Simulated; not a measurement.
# S2Al2Sr, HSE06: a self-consistent calculation at fixed positions

Program: an electronic-structure code (development build), plane waves with its own PAW datasets. The cell is a known structure type with other elements put in, at an estimated volume. It was generated, and needn't be a real material.

## Input

Lengths are in Å, energies in eV and positions fractional. Keys for the starting density, mixing and convergence are left out.

```yaml
crystal:
  lattice:
    - [2.520636, 4.365864, 0.0]
    - [-2.520636, 4.365864, 0.0]
    - [0.0, 0.0, 5.25973]
  atoms:
    - { symbol: S, position: [0.3333, 0.3334, 0.0976] }
    - { symbol: S, position: [0.6667, 0.6666, 0.9024] }
    - { symbol: Al, position: [0.3333, 0.3334, 0.4589] }
    - { symbol: Al, position: [0.6667, 0.6666, 0.5411] }
    - { symbol: Sr, position: [0.0, 0.0, 0.0] }
kpoints:
  mp_grid: { grid: [3, 3, 2], shift: [0, 0, 0] }
magnetization:
  spin_polarized: false
scf:
  occupations: { method: cold, width: 0.2894 }
hamiltonian:
  pseudopotentials: { kind: paw }
  xc: hse06
basis:
  ecutwfc: 420
```

## Result

The hybrid ran on the mesh above. Its free energy and density were then corrected to a 4×4×4 mesh, by adding the change that a PBE run showed between the two meshes.

- Free energy: -6428.9002 eV per cell, -1285.7800 eV per atom (its zero depends on the PAW datasets)
- Valence electrons: 28
- k-points at the start of the run: 8
- Spin: not polarised

Electrons near each atom are the smooth valence density's integral over a sphere (radii in Å: S 1.32, Al 1.40, Sr 1.40). The spheres may overlap, only waves up to 11 Å⁻¹ are summed, and the values aren't ionic charges.

| Atom | Electrons |
|---|---|
| S 1 | 5.63 |
| S 2 | 5.63 |
| Al 3 | 2.52 |
| Al 4 | 2.52 |
| Sr 5 | 8.04 |

Long-wave Fourier components of the smooth valence density, as its integral over the cell times exp(-iG·r), in electrons:

| h k l | d, Å | Re | Im |
|---|---|---|---|
| 0 0 1 | 5.260 | 11.7 | 0.00 |
| 0 1 0 | 4.366 | 0.89 | 0.00 |
| 1 0 0 | 4.366 | 0.90 | 0.00 |
| 1 1 0 | 4.366 | 0.90 | 0.00 |
| 0 1 1 | 3.359 | -0.30 | 0.00 |
| 0 1 -1 | 3.359 | 7.00 | 0.00 |
| 1 0 1 | 3.359 | -0.30 | 0.00 |
| 1 0 -1 | 3.359 | 7.00 | 0.00 |
| 1 1 1 | 3.359 | 7.00 | 0.00 |
| 1 1 -1 | 3.359 | -0.30 | 0.00 |
| 0 0 2 | 2.630 | 5.44 | 0.00 |
| 1 2 0 | 2.521 | 7.67 | 0.00 |
| 1 -1 0 | 2.521 | 7.67 | 0.00 |
| 2 1 0 | 2.521 | 7.67 | 0.00 |

This state isn't known to be the ground state.
